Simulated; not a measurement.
# Os4Th2, r2SCAN: a self-consistent calculation at fixed positions

Program: an electronic-structure code (development build), plane waves with its own PAW datasets. The cell matches entry 1523003 of the Crystallography Open Database, at 1.030 times its volume per atom.

## Input

Lengths are in Å, energies in eV and positions fractional. Keys for the starting density, mixing and convergence are left out.

```yaml
crystal:
  lattice:
    - [0.0, 3.895831, 3.895831]
    - [3.895831, 0.0, 3.895831]
    - [3.895831, 3.895831, 0.0]
  atoms:
    - { symbol: Os, position: [0.625, 0.625, 0.625] }
    - { symbol: Os, position: [0.125, 0.625, 0.625] }
    - { symbol: Os, position: [0.625, 0.625, 0.125] }
    - { symbol: Os, position: [0.625, 0.125, 0.625] }
    - { symbol: Th, position: [0.0, 0.0, 0.0] }
    - { symbol: Th, position: [0.25, 0.25, 0.25] }
kpoints:
  mp_grid: { grid: [4, 4, 4], shift: [0.0, 0.0, 0.0] }
magnetization:
  spin_polarized: false
scf:
  occupations: { method: fermi_dirac }
  lower_state_search: "off"
hamiltonian:
  pseudopotentials: { kind: paw }
  xc: r2scan
basis:
  ecutwfc: 500
```

## Result

- Free energy: -72081.0926 eV per cell, -12013.5154 eV per atom (its zero depends on the PAW datasets)
- Energy extrapolated to zero smearing: -72081.0049 eV per cell
- Valence electrons: 88
- k-points at the start of the run: 8
- Spin: not polarised

Electrons near each atom are the smooth valence density's integral over a sphere (radii in Å: Os 1.40, Th 1.40). The spheres may overlap, only waves up to 11 Å⁻¹ are summed, and the values aren't ionic charges.

| Atom | Electrons |
|---|---|
| Os 1 | 14.91 |
| Os 2 | 14.91 |
| Os 3 | 14.91 |
| Os 4 | 14.91 |
| Th 5 | 8.65 |
| Th 6 | 8.65 |

Long-wave Fourier components of the smooth valence density, as its integral over the cell times exp(-iG·r), in electrons:

| h k l | d, Å | Re | Im |
|---|---|---|---|
| 0 0 1 | 4.498 | -10.4 | 10.4 |
| 0 1 0 | 4.498 | -10.4 | 10.4 |
| 1 0 0 | 4.498 | -10.4 | 10.4 |
| 1 1 1 | 4.498 | -10.4 | -10.4 |
| 0 1 -1 | 2.755 | 6.08 | 0.00 |
| 1 0 -1 | 2.755 | 6.08 | 0.00 |
| 1 1 2 | 2.755 | 6.08 | 0.00 |
| 1 2 1 | 2.755 | 6.08 | 0.00 |
| 1 -1 0 | 2.755 | 6.08 | 0.00 |
| 2 1 1 | 2.755 | 6.08 | 0.00 |
| 0 1 2 | 2.349 | 11.5 | 11.5 |
| 0 2 1 | 2.349 | 11.5 | 11.5 |
| 1 0 2 | 2.349 | 11.5 | 11.5 |
| 1 1 -1 | 2.349 | 11.5 | -11.5 |

This state isn't known to be the ground state.
